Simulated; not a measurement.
# Rh4Ge5, revPBE with spin-orbit coupling: a self-consistent calculation at fixed positions

Program: an electronic-structure code (development build), plane waves with its own PAW datasets. The cell is a crystal's, with a point defect. It was generated, and needn't be a real material.

## Input

Lengths are in Å, energies in eV and positions fractional. Keys for the starting density, mixing and convergence are left out.

```yaml
crystal:
  lattice:
    - [6.779985, -0.155365, 0.130904]
    - [-0.136663, 6.06759, -0.089582]
    - [0.065654, -0.051077, 3.400427]
  atoms:
    - { symbol: Rh, position: [0.204655, 0.003411, 0.212127] }
    - { symbol: Rh, position: [0.818248, 0.992243, 0.774002] }
    - { symbol: Rh, position: [0.705895, 0.502951, 0.772087] }
    - { symbol: Rh, position: [0.301059, 0.529642, 0.231612] }
    - { symbol: Ge, position: [0.560596, 0.171689, 0.261933] }
    - { symbol: Ge, position: [0.429404, 0.792082, 0.783644] }
    - { symbol: Ge, position: [0.055287, 0.302103, 0.727356] }
    - { symbol: Ge, position: [0.940251, 0.697543, 0.236164] }
    - { symbol: Ge, position: [0.087039, 0.743699, 0.751455] }
kpoints:
  mp_grid: { grid: [3, 3, 5], shift: [0.5, 0.0, 0.0] }
magnetization:
  noncollinear: true
  spin_orbit: true
scf:
  occupations: { method: fermi_dirac, width: 0.0135 }
hamiltonian:
  pseudopotentials: { kind: paw_fr }
  xc: revpbe
basis:
  ecutwfc: 420
```

## Result

- Free energy: -47131.6142 eV per cell, -5236.8460 eV per atom (its zero depends on the PAW datasets)
- Energy extrapolated to zero smearing: -47131.6128 eV per cell
- Valence electrons: 138
- k-points at the start of the run: 23
- Spin: spinor wavefunctions, with every site's spin moment under 0.01 μB

Electrons near each atom are the smooth valence density's integral over a sphere (radii in Å: Rh 1.40, Ge 1.40). The spheres may overlap, only waves up to 11 Å⁻¹ are summed, and the values aren't ionic charges.

| Atom | Electrons |
|---|---|
| Rh 1 | 16.59 |
| Rh 2 | 16.40 |
| Rh 3 | 16.19 |
| Rh 4 | 16.45 |
| Ge 5 | 12.81 |
| Ge 6 | 13.30 |
| Ge 7 | 13.02 |
| Ge 8 | 14.27 |
| Ge 9 | 14.69 |

Long-wave Fourier components of the smooth valence density, as its integral over the cell times exp(-iG·r), in electrons:

| h k l | d, Å | Re | Im |
|---|---|---|---|
| 1 0 0 | 6.771 | 13.1 | -7.58 |
| 0 1 0 | 6.061 | 0.83 | 17.0 |
| 1 -1 0 | 4.620 | -5.75 | -8.77 |
| 1 1 0 | 4.419 | 10.4 | 8.16 |
| 0 0 1 | 3.397 | 8.53 | 10.1 |
| 2 0 0 | 3.386 | -2.99 | -4.35 |
| 1 0 1 | 3.083 | -22.2 | 9.61 |
| 0 2 0 | 3.030 | 3.69 | -7.79 |
| 2 -1 0 | 3.013 | 19.7 | -1.30 |
| 0 1 -1 | 3.000 | 9.81 | 7.47 |
| 1 0 -1 | 2.992 | 19.5 | -11.7 |
| 0 1 1 | 2.928 | -6.08 | 2.63 |
| 2 1 0 | 2.901 | -16.2 | 2.61 |
| 1 -2 0 | 2.813 | -12.4 | 2.52 |

This state isn't known to be the ground state.
